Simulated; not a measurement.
# Sr2V2O6, a composed functional: a self-consistent calculation at fixed positions

Program: an electronic-structure code (development build), plane waves with its own PAW datasets. The cell is a known structure type with other elements put in, at an estimated volume. It was generated, and needn't be a real material.

## Input

Lengths are in Å, energies in eV and positions fractional. Keys for the starting density, mixing and convergence are left out.

```yaml
crystal:
  lattice:
    - [3.928858, 0.0, 0.0]
    - [0.0, 3.928858, 0.0]
    - [0.0, 0.0, 7.857716]
  atoms:
    - { symbol: Sr, position: [0.0, 0.0, 0.0] }
    - { symbol: Sr, position: [0.0, 0.0, 0.5] }
    - { symbol: V, position: [0.5, 0.5, 0.25], spin: 3.0 }
    - { symbol: V, position: [0.5, 0.5, 0.75], spin: 3.0 }
    - { symbol: O, position: [0.0, 0.5, 0.25] }
    - { symbol: O, position: [0.0, 0.5, 0.75] }
    - { symbol: O, position: [0.5, 0.0, 0.25] }
    - { symbol: O, position: [0.5, 0.0, 0.75] }
    - { symbol: O, position: [0.5, 0.5, 0.0] }
    - { symbol: O, position: [0.5, 0.5, 0.5] }
kpoints:
  mp_grid: { grid: [5, 5, 3], shift: [0.5, 0.5, 0.0] }
magnetization:
  spin_polarized: true
scf:
  occupations: { method: fermi_dirac }
  lower_state_search: "off"
hamiltonian:
  pseudopotentials: { kind: paw }
  xc: { exchange: r2scan, correlation: pbe }
basis:
  ecutwfc: 500
```

## Result

- Free energy: -16369.3712 eV per cell, -1636.9371 eV per atom (its zero depends on the PAW datasets)
- Valence electrons: 82
- Spin: collinear
- Total spin moment of the cell: about 2.0 μB

Electrons near each atom are the smooth valence density's integral over a sphere (radii in Å: Sr 1.40, V 1.40, O 0.95). The spheres may overlap, only waves up to 11 Å⁻¹ are summed, and the values aren't ionic charges. The spin moments are the program's own, from other spheres that don't overlap.

| Atom | Electrons | Spin moment, μB |
|---|---|---|
| Sr 1 | 8.01 | 0.00 |
| Sr 2 | 8.01 | 0.00 |
| V 3 | 13.01 | 0.88 |
| V 4 | 13.01 | 0.88 |
| O 5 | 5.74 | -0.03 |
| O 6 | 5.74 | -0.03 |
| O 7 | 5.74 | -0.03 |
| O 8 | 5.74 | -0.03 |
| O 9 | 5.74 | -0.04 |
| O 10 | 5.74 | -0.04 |

Long-wave Fourier components of the smooth valence density, as its integral over the cell times exp(-iG·r), in electrons:

| h k l | d, Å | Re | Im |
|---|---|---|---|
| 0 0 2 | 3.929 | -17.3 | 0.00 |
| 0 1 0 | 3.929 | -17.3 | 0.00 |
| 1 0 0 | 3.929 | -17.3 | 0.00 |
| 0 1 2 | 2.778 | 15.1 | 0.00 |
| 0 1 -2 | 2.778 | 15.1 | 0.00 |
| 1 0 2 | 2.778 | 15.1 | 0.00 |
| 1 0 -2 | 2.778 | 15.1 | 0.00 |
| 1 1 0 | 2.778 | 15.1 | 0.00 |
| 1 -1 0 | 2.778 | 15.1 | 0.00 |
| 1 1 2 | 2.268 | 14.6 | 0.00 |
| 1 1 -2 | 2.268 | 14.6 | 0.00 |
| 1 -1 2 | 2.268 | 14.6 | 0.00 |
| 1 -1 -2 | 2.268 | 14.6 | 0.00 |
| 0 0 4 | 1.964 | 33.2 | 0.00 |

This state isn't known to be the ground state.
